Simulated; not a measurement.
# IrO6Ba2Sr, r2SCAN: a self-consistent calculation at fixed positions

Program: an electronic-structure code (development build), plane waves with its own PAW datasets. The cell matches entry 4030607 of the Crystallography Open Database, at 0.994 times its volume per atom.

## Input

Lengths are in Å, energies in eV and positions fractional. Keys for the starting density, mixing and convergence are left out.

```yaml
crystal:
  lattice:
    - [6.012135, 0.0, 0.0]
    - [2.962341, 5.231665, 0.0]
    - [2.962341, 1.726895, 4.938432]
  atoms:
    - { symbol: Ir, position: [0.5, 0.5, 0.5] }
    - { symbol: O, position: [0.7222, 0.7222, 0.2747] }
    - { symbol: O, position: [0.2747, 0.7222, 0.7222] }
    - { symbol: O, position: [0.7222, 0.2747, 0.7222] }
    - { symbol: O, position: [0.2778, 0.2778, 0.7253] }
    - { symbol: O, position: [0.2778, 0.7253, 0.2778] }
    - { symbol: O, position: [0.7253, 0.2778, 0.2778] }
    - { symbol: Ba, position: [0.2505, 0.2505, 0.2505] }
    - { symbol: Ba, position: [0.7495, 0.7495, 0.7495] }
    - { symbol: Sr, position: [0.0, 0.0, 0.0] }
kpoints:
  mp_grid: { grid: [4, 4, 4], shift: [0.5, 0.5, 0.5] }
magnetization:
  spin_polarized: false
scf:
  occupations: { method: fermi_dirac }
  lower_state_search: "off"
hamiltonian:
  pseudopotentials: { kind: paw }
  xc: r2scan
basis:
  ecutwfc: 500
```

## Result

- Free energy: -30851.1311 eV per cell, -3085.1131 eV per atom (its zero depends on the PAW datasets)
- Energy extrapolated to zero smearing: -30850.9985 eV per cell
- Valence electrons: 83
- k-points at the start of the run: 10
- Spin: not polarised

Electrons near each atom are the smooth valence density's integral over a sphere (radii in Å: Ir 1.40, O 0.95, Ba 1.40, Sr 1.40). The spheres may overlap, only waves up to 11 Å⁻¹ are summed, and the values aren't ionic charges.

| Atom | Electrons |
|---|---|
| Ir 1 | 17.20 |
| O 2 | 5.73 |
| O 3 | 5.73 |
| O 4 | 5.73 |
| O 5 | 5.73 |
| O 6 | 5.73 |
| O 7 | 5.73 |
| Ba 8 | 7.31 |
| Ba 9 | 7.31 |
| Sr 10 | 8.30 |

Long-wave Fourier components of the smooth valence density, as its integral over the cell times exp(-iG·r), in electrons:

| h k l | d, Å | Re | Im |
|---|---|---|---|
| 0 1 0 | 4.938 | -11.8 | 0.00 |
| 0 0 1 | 4.938 | -11.8 | 0.00 |
| 1 0 0 | 4.938 | -11.8 | 0.00 |
| 1 1 1 | 4.891 | -12.4 | 0.00 |
| 0 1 1 | 4.266 | 19.2 | 0.00 |
| 1 0 1 | 4.266 | 19.2 | 0.00 |
| 1 1 0 | 4.266 | 19.2 | 0.00 |
| 1 -1 0 | 3.028 | 13.2 | 0.00 |
| 0 1 -1 | 3.028 | 13.2 | 0.00 |
| 1 0 -1 | 3.028 | 13.2 | 0.00 |
| 1 2 1 | 3.006 | 13.3 | 0.00 |
| 1 1 2 | 3.006 | 13.3 | 0.00 |
| 2 1 1 | 3.006 | 13.3 | 0.00 |
| 1 -1 1 | 2.581 | -3.00 | 0.00 |

This state isn't known to be the ground state.
